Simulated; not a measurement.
# Rh3Se8, a composed functional: a self-consistent calculation at fixed positions

Program: an electronic-structure code (development build), plane waves with its own PAW datasets. The cell matches entry 9008145 of the Crystallography Open Database, at 1.038 times its volume per atom.

## Input

Lengths are in Å, energies in eV and positions fractional. Keys for the starting density, mixing and convergence are left out.

```yaml
crystal:
  lattice:
    - [6.03905009, 0.0, 0.0]
    - [-0.07693593, 6.03856411, 0.0]
    - [-0.07693593, -0.07792813, 6.03805789]
  atoms:
    - { symbol: Rh, position: [0.0, 0.5, 0.5] }
    - { symbol: Rh, position: [0.5, 0.0, 0.5] }
    - { symbol: Rh, position: [0.5, 0.5, 0.0] }
    - { symbol: Se, position: [0.3816, 0.3816, 0.3816] }
    - { symbol: Se, position: [0.6184, 0.6184, 0.6184] }
    - { symbol: Se, position: [0.8877, 0.1166, 0.6204] }
    - { symbol: Se, position: [0.6204, 0.8877, 0.1166] }
    - { symbol: Se, position: [0.1166, 0.6204, 0.8877] }
    - { symbol: Se, position: [0.1123, 0.8834, 0.3796] }
    - { symbol: Se, position: [0.3796, 0.1123, 0.8834] }
    - { symbol: Se, position: [0.8834, 0.3796, 0.1123] }
kpoints:
  mp_grid: { grid: [3, 3, 3], shift: [0.0, 0.0, 0.0] }
magnetization:
  spin_polarized: false
scf:
  occupations: { method: fermi_dirac }
  lower_state_search: "off"
hamiltonian:
  pseudopotentials: { kind: paw }
  xc: { exchange: { slater: 0.57, pbe: 0.43 }, correlation: lyp }
basis:
  ecutwfc: 420
```

## Result

- Free energy: -62091.9335 eV per cell, -5644.7212 eV per atom (its zero depends on the PAW datasets)
- Energy extrapolated to zero smearing: -62091.8768 eV per cell
- Valence electrons: 179
- k-points at the start of the run: 6
- Spin: not polarised

Electrons near each atom are the smooth valence density's integral over a sphere (radii in Å: Rh 1.40, Se 1.40). The spheres may overlap, only waves up to 11 Å⁻¹ are summed, and the values aren't ionic charges.

| Atom | Electrons |
|---|---|
| Rh 1 | 16.40 |
| Rh 2 | 16.40 |
| Rh 3 | 16.40 |
| Se 4 | 15.09 |
| Se 5 | 15.09 |
| Se 6 | 15.00 |
| Se 7 | 15.00 |
| Se 8 | 15.00 |
| Se 9 | 15.00 |
| Se 10 | 15.00 |
| Se 11 | 15.00 |

Long-wave Fourier components of the smooth valence density, as its integral over the cell times exp(-iG·r), in electrons:

| h k l | d, Å | Re | Im |
|---|---|---|---|
| 1 0 0 | 6.038 | -13.7 | 0.00 |
| 0 0 1 | 6.038 | -13.7 | 0.00 |
| 0 1 0 | 6.038 | -13.7 | 0.00 |
| 0 1 -1 | 4.297 | -12.8 | 0.00 |
| 1 -1 0 | 4.297 | -12.8 | 0.00 |
| 1 0 -1 | 4.297 | -12.8 | 0.00 |
| 1 0 1 | 4.242 | -13.1 | 0.00 |
| 0 1 1 | 4.242 | -13.1 | 0.00 |
| 1 1 0 | 4.242 | -13.1 | 0.00 |
| 1 -1 1 | 3.501 | -3.52 | 0.00 |
| 1 -1 -1 | 3.501 | -3.52 | 0.00 |
| 1 1 -1 | 3.501 | -3.52 | 0.00 |
| 1 1 1 | 3.442 | 0.13 | 0.00 |
| 2 0 0 | 3.019 | 41.1 | 0.00 |

This state isn't known to be the ground state.
